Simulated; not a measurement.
# F8Ag2Na2, PBE: a self-consistent calculation at fixed positions

Program: an electronic-structure code (development build), plane waves with its own PAW datasets. The cell is a slab in vacuum. It was generated, and needn't be a real material.

## Input

Lengths are in Å, energies in eV and positions fractional. Keys for the starting density, mixing and convergence are left out.

```yaml
crystal:
  lattice:
    - [6.395978, 0.0, 0.0]
    - [-1.8338, 6.121067, 0.0]
    - [0.0, 0.0, 12.173803]
  atoms:
    - { symbol: F, position: [0.715593, 0.47275, 0.25788] }
    - { symbol: F, position: [0.541742, 0.271235, 0.056359] }
    - { symbol: F, position: [0.382832, 0.126355, 0.260321] }
    - { symbol: F, position: [0.031082, 0.792308, 0.154066] }
    - { symbol: F, position: [0.787665, 0.03427, 0.153135] }
    - { symbol: F, position: [0.11174, 0.36663, 0.265823] }
    - { symbol: F, position: [0.275357, 0.537434, 0.048185] }
    - { symbol: F, position: [0.455097, 0.731581, 0.263472] }
    - { symbol: Ag, position: [0.41206, 0.405037, 0.255612] }
    - { symbol: Ag, position: [0.905827, 0.899008, 0.268182] }
    - { symbol: Na, position: [0.411959, 0.898982, 0.098559] }
    - { symbol: Na, position: [0.915738, 0.419396, 0.100002] }
kpoints:
  mp_grid: { grid: [3, 3, 1], shift: [0.0, 0.0, 0.0] }
magnetization:
  spin_polarized: false
scf:
  occupations: { method: fermi_dirac }
  lower_state_search: "off"
hamiltonian:
  pseudopotentials: { kind: paw }
  xc: pbe
basis:
  ecutwfc: 420
```

## Result

- Free energy: -24613.8913 eV per cell, -2051.1576 eV per atom (its zero depends on the PAW datasets)
- Energy extrapolated to zero smearing: -24613.7592 eV per cell
- Valence electrons: 112
- k-points at the start of the run: 5
- Spin: not polarised

Electrons near each atom are the smooth valence density's integral over a sphere (radii in Å: F 0.96, Ag 1.40, Na 1.40). The spheres may overlap, only waves up to 11 Å⁻¹ are summed, and the values aren't ionic charges.

| Atom | Electrons |
|---|---|
| F 1 | 6.70 |
| F 2 | 6.53 |
| F 3 | 6.77 |
| F 4 | 6.70 |
| F 5 | 6.65 |
| F 6 | 6.69 |
| F 7 | 6.54 |
| F 8 | 6.64 |
| Ag 9 | 19.06 |
| Ag 10 | 18.20 |
| Na 11 | 8.29 |
| Na 12 | 8.28 |

Long-wave Fourier components of the smooth valence density, as the integral over the cell of the density times exp(-iG·r), in electrons:

| h k l | d, Å | Re | Im |
|---|---|---|---|
| 0 0 1 | 12.174 | 30.5 | -90.3 |
| 1 0 0 | 6.127 | -7.53 | -3.53 |
| 0 1 0 | 6.121 | -7.36 | -2.98 |
| 0 0 2 | 6.087 | -48.4 | -27.1 |
| 1 0 1 | 5.473 | -3.82 | 1.80 |
| 1 0 -1 | 5.473 | -2.27 | -5.88 |
| 0 1 1 | 5.469 | -4.16 | 1.68 |
| 0 1 -1 | 5.469 | -2.27 | -5.03 |
| 1 -1 0 | 5.128 | 14.3 | -0.86 |
| 1 -1 1 | 4.726 | -16.8 | -20.6 |
| 1 -1 -1 | 4.726 | -13.9 | 21.0 |
| 1 0 2 | 4.318 | 1.18 | -3.97 |
| 1 0 -2 | 4.318 | -2.29 | -0.61 |
| 0 1 2 | 4.316 | -0.24 | -3.30 |

This state isn't known to be the ground state.
